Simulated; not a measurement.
# Ge2Ag2SrTlC, PBE: a self-consistent calculation at fixed positions

Program: an electronic-structure code (development build), plane waves with its own PAW datasets. The cell is a stack of two films. It was generated, and needn't be a real material.

## Input

Lengths are in Å, energies in eV and positions fractional. Keys for the starting density, mixing and convergence are left out.

```yaml
crystal:
  lattice:
    - [5.738355, 0.000234, -0.000308]
    - [0.760195, 3.925354, -0.000195]
    - [-0.000385, -0.000282, 7.167489]
  atoms:
    - { symbol: Ge, position: [0.93883, 0.363719, 0.507388] }
    - { symbol: Ge, position: [0.21158, 0.778241, 0.076045] }
    - { symbol: Ag, position: [0.189213, 0.745265, 0.443034] }
    - { symbol: Ag, position: [0.007591, 0.354997, 0.147751] }
    - { symbol: Sr, position: [0.616816, 0.022067, 0.285785] }
    - { symbol: Tl, position: [0.342618, 0.84253, 0.749282] }
    - { symbol: C, position: [0.783567, 0.397313, 0.763663] }
kpoints:
  mp_grid: { grid: [3, 5, 3], shift: [0.0, 0.5, 0.5] }
magnetization:
  spin_polarized: false
scf:
  occupations: { method: gaussian, width: 0.0144 }
  lower_state_search: "off"
hamiltonian:
  pseudopotentials: { kind: paw }
  xc: pbe
basis:
  ecutwfc: 420
```

## Result

- Free energy: -39003.5857 eV per cell, -5571.9408 eV per atom (its zero depends on the PAW datasets)
- Energy extrapolated to zero smearing: -39003.5856 eV per cell
- Valence electrons: 93
- k-points at the start of the run: 23
- Spin: not polarised

Electrons near each atom are the smooth valence density's integral over a sphere (radii in Å: Ge 1.40, Ag 1.40, Sr 1.40, Tl 1.40, C 1.06). The spheres may overlap, only waves up to 11 Å⁻¹ are summed, and the values aren't ionic charges.

| Atom | Electrons |
|---|---|
| Ge 1 | 13.23 |
| Ge 2 | 13.25 |
| Ag 3 | 18.44 |
| Ag 4 | 18.32 |
| Sr 5 | 8.11 |
| Tl 6 | 11.41 |
| C 7 | 3.19 |

Long-wave Fourier components of the smooth valence density, as its integral over the cell times exp(-iG·r), in electrons:

| h k l | d, Å | Re | Im |
|---|---|---|---|
| 0 0 1 | 7.168 | -8.92 | -18.6 |
| 1 0 0 | 5.634 | 26.6 | -24.0 |
| 1 0 -1 | 4.429 | -1.24 | 13.1 |
| 1 0 1 | 4.429 | -5.11 | -16.9 |
| 0 1 0 | 3.925 | -6.33 | 10.4 |
| 0 0 2 | 3.584 | 7.51 | -11.1 |
| 1 1 0 | 3.553 | 11.8 | -20.0 |
| 0 1 -1 | 3.443 | 6.93 | -5.32 |
| 0 1 1 | 3.443 | -2.20 | 0.37 |
| 1 1 -1 | 3.184 | -10.6 | -6.79 |
| 1 1 1 | 3.183 | 3.58 | 2.97 |
| 1 0 -2 | 3.024 | 18.9 | 3.37 |
| 1 0 2 | 3.024 | 14.6 | -22.8 |
| 1 -1 0 | 2.967 | -48.4 | 7.49 |

This state isn't known to be the ground state.
